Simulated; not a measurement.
# SnMn3N, a composed functional: a self-consistent calculation at fixed positions

Program: an electronic-structure code (development build), plane waves with its own PAW datasets. The cell is strained, with displaced atoms. It was generated, and needn't be a real material.

## Input

Lengths are in Å, energies in eV and positions fractional. Keys for the starting density, mixing and convergence are left out.

```yaml
crystal:
  lattice:
    - [3.872802, -0.063659, 0.097304]
    - [-0.063659, 3.974124, 0.026407]
    - [0.097304, 0.026407, 3.947664]
  atoms:
    - { symbol: Sn, position: [0.967648, 0.034731, 0.029698] }
    - { symbol: Mn, position: [0.956578, 0.515102, 0.464267], spin: 4.5 }
    - { symbol: Mn, position: [0.480742, 0.019199, 0.496303], spin: -4.5 }
    - { symbol: Mn, position: [0.469809, 0.488719, 0.00689], spin: 4.5 }
    - { symbol: "N", position: [0.470326, 0.50346, 0.507766] }
kpoints:
  mp_grid: { grid: [5, 5, 5], shift: [0, 0, 0] }
magnetization:
  spin_polarized: true
scf:
  occupations: { method: fermi_dirac, width: 0.0789 }
hamiltonian:
  pseudopotentials: { kind: paw }
  xc:
    exchange: hjs_pbesol
    correlation: pbesol
    exx: { coeff: 0.21, omega: 0.236 }
basis:
  ecutwfc: 420
```

## Result

- Free energy: -17975.9105 eV per cell, -3595.1821 eV per atom (its zero depends on the PAW datasets)
- Energy extrapolated to zero smearing: -17975.8907 eV per cell
- Valence electrons: 64
- k-points at the start of the run: 63
- Spin: collinear
- Total spin moment of the cell: about 3.3 μB

Electrons near each atom are the smooth valence density's integral over a sphere (radii in Å: Sn 1.40, Mn 1.40, N 1.02). The spheres may overlap, only waves up to 11 Å⁻¹ are summed, and the values aren't ionic charges. The spin moments are the program's own, from other spheres that don't overlap.

| Atom | Electrons | Spin moment, μB |
|---|---|---|
| Sn 1 | 12.71 | -0.03 |
| Mn 2 | 15.12 | 2.94 |
| Mn 3 | 14.98 | -3.07 |
| Mn 4 | 15.00 | 3.10 |
| N 5 | 5.21 | -0.03 |

Long-wave Fourier components of the smooth valence density, as its integral over the cell times exp(-iG·r), in electrons:

| h k l | d, Å | Re | Im |
|---|---|---|---|
| 0 1 0 | 3.972 | -6.17 | -3.27 |
| 0 0 1 | 3.944 | -5.79 | -5.15 |
| 1 0 0 | 3.868 | -6.17 | 0.81 |
| 1 0 1 | 2.833 | 2.15 | -4.28 |
| 0 1 1 | 2.819 | 0.26 | -1.26 |
| 1 -1 0 | 2.818 | 1.08 | -0.98 |
| 0 1 -1 | 2.779 | 0.55 | -3.00 |
| 1 1 0 | 2.727 | 0.59 | 1.21 |
| 1 0 -1 | 2.695 | 0.36 | 1.77 |
| 1 -1 1 | 2.322 | 27.6 | 8.80 |
| 1 1 1 | 2.292 | 28.2 | 3.88 |
| 1 -1 -1 | 2.265 | 27.5 | 7.21 |
| 1 1 -1 | 2.197 | 27.6 | 2.36 |
| 0 2 0 | 1.986 | 28.8 | -4.41 |

This state isn't known to be the ground state.
